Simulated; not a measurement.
# TeO2Tb2, r2SCAN +U: a self-consistent calculation at fixed positions

Program: an electronic-structure code (development build), plane waves with its own PAW datasets. The cell is a known structure type with other elements put in, at an estimated volume. It was generated, and needn't be a real material.

## Input

Lengths are in Å, energies in eV and positions fractional. Keys for the starting density, mixing and convergence are left out.

```yaml
crystal:
  lattice:
    - [0.0, 3.96719698, 0.0]
    - [3.96719698, 0.0, 0.0]
    - [1.98359798, 1.98359798, -6.27072745]
  atoms:
    - { symbol: Te, position: [0.0, 0.0, 0.0] }
    - { symbol: O, position: [0.25, 0.75, 0.5] }
    - { symbol: O, position: [0.75, 0.25, 0.5] }
    - { symbol: Tb, position: [0.33839, 0.33839, 0.32322] }
    - { symbol: Tb, position: [0.66161, 0.66161, 0.67678] }
kpoints:
  mp_grid: { grid: [5, 5, 3], shift: [0.0, 0.0, 0.5] }
magnetization:
  spin_polarized: false
scf:
  occupations: { method: fermi_dirac }
hamiltonian:
  pseudopotentials: { kind: paw }
  xc: r2scan
  hubbard:
    projectors: all-electron-ortho-atomic
    sites: [{ species: Tb, l: f, u_eff: 2.91 }]
basis:
  ecutwfc: 500
```

## Result

- Free energy: -28044.2653 eV per cell, -5608.8531 eV per atom (its zero depends on the PAW datasets)
- Energy extrapolated to zero smearing: -28044.2580 eV per cell
- Valence electrons: 66
- k-points at the start of the run: 38 (the crystal's symmetry wasn't imposed)
- Spin: not polarised

Electrons near each atom are the smooth valence density's integral over a sphere (radii in Å: Te 1.40, O 0.95, Tb 1.40). The spheres may overlap, only waves up to 11 Å⁻¹ are summed, and the values aren't ionic charges.

| Atom | Electrons |
|---|---|
| Te 1 | 14.22 |
| O 2 | 5.77 |
| O 3 | 5.77 |
| Tb 4 | 16.77 |
| Tb 5 | 16.77 |

Eigenvalues of the Hubbard occupation matrices (for one spin):

- Tb 4 4f: 0.02 0.03 0.03 1.00 1.00 1.00 1.00
- Tb 5 4f: 0.02 0.03 0.03 1.00 1.00 1.00 1.00

Long-wave Fourier components of the smooth valence density, as its integral over the cell times exp(-iG·r), in electrons:

| h k l | d, Å | Re | Im |
|---|---|---|---|
| 0 0 1 | 6.271 | -12.0 | 0.00 |
| 0 1 0 | 3.783 | -2.78 | -0.01 |
| 1 0 0 | 3.783 | -2.78 | 0.01 |
| 0 1 1 | 3.783 | -2.78 | -0.01 |
| 1 0 1 | 3.783 | -2.78 | 0.01 |
| 0 0 2 | 3.135 | 4.80 | 0.00 |
| 0 1 -1 | 2.878 | 31.3 | 0.02 |
| 1 0 -1 | 2.878 | 31.3 | -0.02 |
| 0 1 2 | 2.878 | 31.3 | 0.02 |
| 1 0 2 | 2.878 | 31.3 | -0.02 |
| 1 -1 0 | 2.805 | 21.9 | -0.04 |
| 1 1 1 | 2.805 | 21.9 | 0.00 |
| 1 1 0 | 2.561 | 7.19 | 0.00 |
| 1 -1 1 | 2.561 | 7.19 | 0.02 |

This state isn't known to be the ground state.
